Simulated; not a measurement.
# P2Eu2Pd2, a composed functional: a self-consistent calculation at fixed positions

Program: an electronic-structure code (development build), plane waves with its own PAW datasets. The cell is a known structure type with other elements put in, then strained and with its atoms displaced. It was generated, and needn't be a real material.

## Input

Lengths are in Å, energies in eV and positions fractional. Keys for the starting density, mixing and convergence are left out.

```yaml
crystal:
  lattice:
    - [4.305038, 0.091123, 0.104436]
    - [-2.073604, 3.623468, 0.03429]
    - [0.199961, 0.191258, 7.635564]
  atoms:
    - { symbol: P, position: [0.377462, 0.678186, 0.247038] }
    - { symbol: P, position: [0.66508, 0.376071, 0.780754] }
    - { symbol: Eu, position: [0.037224, 0.032788, 0.012245] }
    - { symbol: Eu, position: [0.964428, 0.974154, 0.503147] }
    - { symbol: Pd, position: [0.331385, 0.655114, 0.748953] }
    - { symbol: Pd, position: [0.679508, 0.324341, 0.247327] }
kpoints:
  mp_grid: { grid: [5, 5, 3], shift: [0.0, 0.5, 0.0] }
magnetization:
  spin_polarized: false
scf:
  occupations: { method: fermi_dirac }
  lower_state_search: standard
hamiltonian:
  pseudopotentials: { kind: paw }
  xc: { exchange: r2scan, correlation: pbe }
basis:
  ecutwfc: 500
```

## Result

- Free energy: -33040.2275 eV per cell, -5506.7046 eV per atom (its zero depends on the PAW datasets)
- Energy extrapolated to zero smearing: -33040.1723 eV per cell
- Valence electrons: 80
- k-points at the start of the run: 38
- Spin: not polarised

Electrons near each atom are the smooth valence density's integral over a sphere (radii in Å: P 1.39, Eu 1.40, Pd 1.40). The spheres may overlap, only waves up to 11 Å⁻¹ are summed, and the values aren't ionic charges.

| Atom | Electrons |
|---|---|
| P 1 | 4.78 |
| P 2 | 4.79 |
| Eu 3 | 14.70 |
| Eu 4 | 14.64 |
| Pd 5 | 17.53 |
| Pd 6 | 17.55 |

Long-wave Fourier components of the smooth valence density, as its integral over the cell times exp(-iG·r), in electrons:

| h k l | d, Å | Re | Im |
|---|---|---|---|
| 0 0 1 | 7.622 | 1.06 | -0.94 |
| 0 0 2 | 3.811 | -9.67 | -1.92 |
| 1 0 0 | 3.775 | 6.38 | 0.77 |
| 0 1 0 | 3.663 | 5.42 | -0.85 |
| 1 -1 0 | 3.643 | 6.68 | 1.74 |
| 1 0 1 | 3.477 | 18.7 | -5.11 |
| 0 1 1 | 3.364 | -18.9 | -7.01 |
| 1 -1 1 | 3.310 | -17.2 | 0.14 |
| 1 0 -1 | 3.296 | -19.0 | -3.24 |
| 1 -1 -1 | 3.264 | 16.6 | -3.21 |
| 0 1 -1 | 3.243 | 17.7 | -1.73 |
| 1 0 2 | 2.777 | 28.5 | -2.28 |
| 0 1 2 | 2.705 | 29.2 | -1.71 |
| 1 -1 2 | 2.658 | 29.0 | -2.39 |

This state isn't known to be the ground state.
